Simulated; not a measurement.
# Se, r2SCAN: a self-consistent calculation at fixed positions

Program: an electronic-structure code (development build), plane waves with its own PAW datasets. The system is an isolated atom, molecule or cluster in a periodic box.

## Input

Lengths are in Å, energies in eV and positions fractional. Keys for the starting density, mixing and convergence are left out.

```yaml
crystal:
  lattice:
    - [11.978508, 0.0, 0.0]
    - [0.0, 10.743036, 0.0]
    - [0.0, 0.0, 10.480663]
  atoms:
    - { symbol: Se, position: [0.457773, 0.966346, 0.145187] }
kpoints:
  mp_grid: { grid: [1, 1, 1], shift: [0.0, 0.0, 0.0] }
magnetization:
  spin_polarized: false
scf:
  occupations: { method: fermi_dirac }
  lower_state_search: "off"
hamiltonian:
  pseudopotentials: { kind: paw }
  xc: r2scan
basis:
  ecutwfc: 500
```

## Result

- Free energy: -5474.6288 eV per cell, -5474.6288 eV per atom (its zero depends on the PAW datasets)
- Energy extrapolated to zero smearing: -5474.4379 eV per cell
- Valence electrons: 16
- k-points at the start of the run: 1
- Spin: not polarised

Electrons near each atom are the smooth valence density's integral over a sphere (radii in Å: Se 1.40). The spheres may overlap, only waves up to 11 Å⁻¹ are summed, and the values aren't ionic charges.

| Atom | Electrons |
|---|---|
| Se 1 | 14.47 |

Long-wave Fourier components of the smooth valence density, as its integral over the cell times exp(-iG·r), in electrons:

| h k l | d, Å | Re | Im |
|---|---|---|---|
| 1 0 0 | 11.979 | -15.0 | -4.07 |
| 0 1 0 | 10.743 | 15.1 | 3.23 |
| 0 0 1 | 10.481 | 9.41 | -12.2 |
| 1 1 0 | 7.998 | -13.3 | -6.86 |
| 1 -1 0 | 7.998 | -14.9 | -0.81 |
| 1 0 1 | 7.888 | -11.9 | 9.00 |
| 1 0 -1 | 7.888 | -5.72 | -13.8 |
| 0 1 1 | 7.502 | 11.3 | -9.56 |
| 0 1 -1 | 7.502 | 6.41 | 13.4 |
| 1 1 1 | 6.358 | -13.1 | 6.08 |
| 1 1 -1 | 6.358 | -2.61 | -14.2 |
| 1 -1 1 | 6.358 | -9.42 | 10.9 |
| 1 -1 -1 | 6.358 | -8.19 | -11.9 |
| 2 0 0 | 5.989 | 12.3 | 7.20 |

This state isn't known to be the ground state.
